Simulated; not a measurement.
# CrRb2F6, PBE: a self-consistent calculation at fixed positions

Program: an electronic-structure code (development build), plane waves with its own PAW datasets. The cell is a slab in vacuum. It was generated, and needn't be a real material.

## Input

Lengths are in Å, energies in eV and positions fractional. Keys for the starting density, mixing and convergence are left out.

```yaml
crystal:
  lattice:
    - [6.058618, 0.0, 0.0]
    - [3.155334, 5.246965, 0.0]
    - [0.0, 0.0, 17.262569]
  atoms:
    - { symbol: Cr, position: [0.180808, 0.149997, 0.145504] }
    - { symbol: Rb, position: [0.478293, 0.475633, 0.210159] }
    - { symbol: Rb, position: [0.832753, 0.825128, 0.071053] }
    - { symbol: F, position: [0.448568, 0.999205, 0.203935] }
    - { symbol: F, position: [0.304889, 0.28856, 0.08935] }
    - { symbol: F, position: [0.898238, 0.293803, 0.086696] }
    - { symbol: F, position: [0.040615, 0.004127, 0.207671] }
    - { symbol: F, position: [0.045475, 0.407193, 0.206572] }
    - { symbol: F, position: [0.307059, 0.886809, 0.080713] }
kpoints:
  mp_grid: { grid: [4, 4, 1], shift: [0.0, 0.5, 0.0] }
magnetization:
  spin_polarized: false
scf:
  occupations: { method: fermi_dirac }
hamiltonian:
  pseudopotentials: { kind: paw }
  xc: pbe
basis:
  ecutwfc: 420
```

## Result

- Free energy: -14768.7732 eV per cell, -1640.9748 eV per atom (its zero depends on the PAW datasets)
- Energy extrapolated to zero smearing: -14768.5843 eV per cell
- Valence electrons: 74
- k-points at the start of the run: 8
- Spin: not polarised

Electrons near each atom are the smooth valence density's integral over a sphere (radii in Å: Cr 1.40, Rb 1.40, F 0.96). The spheres may overlap, only waves up to 11 Å⁻¹ are summed, and the values aren't ionic charges.

| Atom | Electrons |
|---|---|
| Cr 1 | 16.67 |
| Rb 2 | 7.45 |
| Rb 3 | 7.44 |
| F 4 | 6.76 |
| F 5 | 6.79 |
| F 6 | 6.74 |
| F 7 | 6.71 |
| F 8 | 6.77 |
| F 9 | 6.74 |

Long-wave Fourier components of the smooth valence density, as the integral over the cell of the density times exp(-iG·r), in electrons:

| h k l | d, Å | Re | Im |
|---|---|---|---|
| 0 0 1 | 17.263 | 42.1 | -54.0 |
| 0 0 2 | 8.631 | -13.1 | -51.6 |
| 0 0 3 | 5.754 | -29.7 | -12.8 |
| 1 1 0 | 5.301 | -9.95 | -17.4 |
| 0 1 0 | 5.247 | 12.7 | -16.8 |
| 1 0 0 | 5.192 | 8.89 | -19.8 |
| 1 1 1 | 5.068 | -21.1 | -3.59 |
| 1 1 -1 | 5.068 | 6.25 | -16.4 |
| 0 1 1 | 5.020 | -5.21 | -17.3 |
| 0 1 -1 | 5.020 | 22.7 | -0.31 |
| 1 0 1 | 4.972 | -9.81 | -16.0 |
| 1 0 -1 | 4.972 | 22.6 | -4.56 |
| 1 1 2 | 4.517 | -15.7 | 13.7 |
| 1 1 -2 | 4.517 | 13.9 | -4.68 |

This state isn't known to be the ground state. Spin polarisation was switched off, and a magnetic state may lie much lower.
